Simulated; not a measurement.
# Eu2Cl4, r2SCAN +U: a self-consistent calculation at fixed positions

Program: an electronic-structure code (development build), plane waves with its own PAW datasets. The cell is a known structure type with other elements put in, at an estimated volume. It was generated, and needn't be a real material.

## Input

Lengths are in Å, energies in eV and positions fractional. Keys for the starting density, mixing and convergence are left out.

```yaml
crystal:
  lattice:
    - [3.48393271, 3.48393271, 0.0]
    - [-3.48393271, 3.48393271, 0.0]
    - [0.0, 0.0, 6.96786542]
  atoms:
    - { symbol: Eu, position: [0.0, 0.0, 0.0], spin: 7.0 }
    - { symbol: Eu, position: [0.5, 0.5, 0.5], spin: 7.0 }
    - { symbol: Cl, position: [0.5, 0.0, 0.25] }
    - { symbol: Cl, position: [0.0, 0.5, 0.75] }
    - { symbol: Cl, position: [0.5, 0.0, 0.75] }
    - { symbol: Cl, position: [0.0, 0.5, 0.25] }
kpoints:
  mp_grid: { grid: [4, 4, 3], shift: [0.5, 0.5, 0.0] }
magnetization:
  spin_polarized: true
scf:
  occupations: { method: gaussian, width: 0.0978 }
hamiltonian:
  pseudopotentials: { kind: paw }
  xc: r2scan
  hubbard:
    projectors: all-electron-ortho-atomic
    sites: [{ species: Eu, l: f, u_eff: 3.79 }]
basis:
  ecutwfc: 500
```

## Result

- Free energy: -21910.8773 eV per cell, -3651.8129 eV per atom (its zero depends on the PAW datasets)
- Energy extrapolated to zero smearing: -21910.8773 eV per cell
- Valence electrons: 62
- k-points at the start of the run: 6
- Spin: collinear
- Total spin moment of the cell: about 14.0 μB

Electrons near each atom are the smooth valence density's integral over a sphere (radii in Å: Eu 1.40, Cl 1.28). The spheres may overlap, only waves up to 11 Å⁻¹ are summed, and the values aren't ionic charges. The spin moments are the program's own, from other spheres that don't overlap.

| Atom | Electrons | Spin moment, μB |
|---|---|---|
| Eu 1 | 14.77 | 6.92 |
| Eu 2 | 14.77 | 6.92 |
| Cl 3 | 6.28 | -0.02 |
| Cl 4 | 6.28 | -0.02 |
| Cl 5 | 6.28 | -0.02 |
| Cl 6 | 6.28 | -0.02 |

Long-wave Fourier components of the smooth valence density, as the integral over the cell of the density times exp(-iG·r), in electrons:

| h k l | d, Å | Re | Im |
|---|---|---|---|
| 0 1 1 | 4.023 | 24.0 | 0.00 |
| 0 1 -1 | 4.023 | 24.0 | 0.00 |
| 1 0 1 | 4.023 | 24.0 | 0.00 |
| 1 0 -1 | 4.023 | 24.0 | 0.00 |
| 0 0 2 | 3.484 | 4.85 | 0.00 |
| 1 1 0 | 3.484 | 4.85 | 0.00 |
| 1 -1 0 | 3.484 | 4.85 | 0.00 |
| 0 2 0 | 2.463 | 26.2 | 0.00 |
| 1 1 2 | 2.463 | 26.2 | 0.00 |
| 1 1 -2 | 2.463 | 26.2 | 0.00 |
| 1 -1 2 | 2.463 | 26.2 | 0.00 |
| 1 -1 -2 | 2.463 | 26.2 | 0.00 |
| 2 0 0 | 2.463 | 26.2 | 0.00 |
| 0 1 3 | 2.101 | 13.2 | 0.00 |

This state isn't known to be the ground state.
